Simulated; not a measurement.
# Au3Ga3Mg3, PBE: a self-consistent calculation at fixed positions

Program: an electronic-structure code (development build), plane waves with its own PAW datasets. The cell is strained, with displaced atoms. It was generated, and needn't be a real material.

## Input

Lengths are in Å, energies in eV and positions fractional. Keys for the starting density, mixing and convergence are left out.

```yaml
crystal:
  lattice:
    - [7.380135, -0.01584, 0.00902]
    - [-3.703786, 6.434519, -0.006858]
    - [0.00413, -0.001241, 3.369556]
  atoms:
    - { symbol: Au, position: [0.985356, 0.966047, 0.986662] }
    - { symbol: Au, position: [0.380988, 0.743479, 0.439611] }
    - { symbol: Au, position: [0.682416, 0.332144, 0.440602] }
    - { symbol: Ga, position: [0.265581, 0.937873, 0.411238] }
    - { symbol: Ga, position: [0.752991, 0.707286, 0.451875] }
    - { symbol: Ga, position: [0.021178, 0.242859, 0.432365] }
    - { symbol: Mg, position: [0.598309, 0.008268, 0.009785] }
    - { symbol: Mg, position: [0.394385, 0.371319, 0.04798] }
    - { symbol: Mg, position: [0.999745, 0.616945, 0.062011] }
kpoints:
  mp_grid: { grid: [3, 3, 5], shift: [0.0, 0.5, 0.5] }
magnetization:
  spin_polarized: false
scf:
  occupations: { method: fermi_dirac }
  lower_state_search: "off"
hamiltonian:
  pseudopotentials: { kind: paw }
  xc: pbe
basis:
  ecutwfc: 420
```

## Result

- Free energy: -56568.0152 eV per cell, -6285.3350 eV per atom (its zero depends on the PAW datasets)
- Energy extrapolated to zero smearing: -56567.9780 eV per cell
- Valence electrons: 126
- k-points at the start of the run: 23
- Spin: not polarised

Electrons near each atom are the smooth valence density's integral over a sphere (radii in Å: Au 1.40, Ga 1.40, Mg 1.40). The spheres may overlap, only waves up to 11 Å⁻¹ are summed, and the values aren't ionic charges.

| Atom | Electrons |
|---|---|
| Au 1 | 18.17 |
| Au 2 | 18.34 |
| Au 3 | 17.98 |
| Ga 4 | 13.00 |
| Ga 5 | 12.27 |
| Ga 6 | 12.02 |
| Mg 7 | 9.38 |
| Mg 8 | 8.93 |
| Mg 9 | 9.24 |

Long-wave Fourier components of the smooth valence density, as its integral over the cell times exp(-iG·r), in electrons:

| h k l | d, Å | Re | Im |
|---|---|---|---|
| 0 1 0 | 6.427 | 11.9 | 8.92 |
| 1 -1 0 | 6.412 | -1.72 | -7.55 |
| 1 0 0 | 6.388 | 2.76 | 3.69 |
| 1 -2 0 | 3.712 | 4.01 | 7.52 |
| 1 1 0 | 3.698 | 17.6 | -11.3 |
| 2 -1 0 | 3.690 | 28.9 | 3.74 |
| 0 0 1 | 3.369 | -15.8 | -26.0 |
| 0 2 0 | 3.213 | -10.6 | 15.1 |
| 2 -2 0 | 3.206 | 10.9 | 1.10 |
| 2 0 0 | 3.194 | 6.79 | 5.20 |
| 1 -1 1 | 2.986 | 11.4 | 4.26 |
| 0 1 -1 | 2.985 | 8.12 | -5.14 |
| 0 1 1 | 2.983 | 10.9 | -0.44 |
| 1 0 1 | 2.982 | 9.07 | 0.55 |

This state isn't known to be the ground state.
